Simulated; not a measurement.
# SnF4, PBE: a self-consistent calculation at fixed positions

Program: an electronic-structure code (development build), plane waves with its own PAW datasets. The cell is a known structure type with other elements put in, then strained and with its atoms displaced. It was generated, and needn't be a real material.

## Input

Lengths are in Å, energies in eV and positions fractional. Keys for the starting density, mixing and convergence are left out.

```yaml
crystal:
  lattice:
    - [-2.641607, 2.581878, 2.744452]
    - [2.643539, -2.70837, 2.872876]
    - [2.940118, 3.006882, -2.870944]
  atoms:
    - { symbol: Sn, position: [0.006045, 0.011566, 0.982719] }
    - { symbol: F, position: [0.365146, 0.375301, 0.331063] }
    - { symbol: F, position: [0.64938, 0.009718, 0.001844] }
    - { symbol: F, position: [0.936767, 0.967465, 0.627692] }
    - { symbol: F, position: [0.00874, 0.672129, 0.017989] }
kpoints:
  mp_grid: { grid: [5, 5, 4], shift: [0.0, 0.0, 0.5] }
magnetization:
  spin_polarized: false
scf:
  occupations: { method: fermi_dirac }
  lower_state_search: "off"
hamiltonian:
  pseudopotentials: { kind: paw }
  xc: pbe
basis:
  ecutwfc: 420
```

## Result

- Free energy: -9253.8427 eV per cell, -1850.7685 eV per atom (its zero depends on the PAW datasets)
- Energy extrapolated to zero smearing: -9253.8427 eV per cell
- Valence electrons: 42
- k-points at the start of the run: 50
- Spin: not polarised

Electrons near each atom are the smooth valence density's integral over a sphere (radii in Å: Sn 1.40, F 0.96). The spheres may overlap, only waves up to 11 Å⁻¹ are summed, and the values aren't ionic charges.

| Atom | Electrons |
|---|---|
| Sn 1 | 15.36 |
| F 2 | 6.82 |
| F 3 | 6.92 |
| F 4 | 6.93 |
| F 5 | 6.89 |

Long-wave Fourier components of the smooth valence density, as its integral over the cell times exp(-iG·r), in electrons:

| h k l | d, Å | Re | Im |
|---|---|---|---|
| 0 0 1 | 4.160 | 14.8 | -0.71 |
| 0 1 -1 | 4.043 | 14.9 | -3.88 |
| 0 1 0 | 3.959 | 14.5 | 1.27 |
| 1 0 -1 | 3.942 | 15.7 | -3.15 |
| 1 0 0 | 3.864 | 13.5 | 2.02 |
| 1 -1 0 | 3.737 | 14.3 | 1.35 |
| 1 1 -1 | 2.807 | -3.50 | -0.79 |
| 1 -1 1 | 2.780 | -5.58 | -0.72 |
| 1 -1 -1 | 2.780 | -3.71 | -1.32 |
| 0 1 -2 | 2.396 | 5.81 | 10.9 |
| 1 0 -2 | 2.375 | 4.82 | 11.8 |
| 1 1 -2 | 2.360 | 2.04 | 7.14 |
| 0 1 1 | 2.344 | 4.32 | 11.5 |
| 1 0 1 | 2.324 | 2.48 | 9.77 |

This state isn't known to be the ground state.
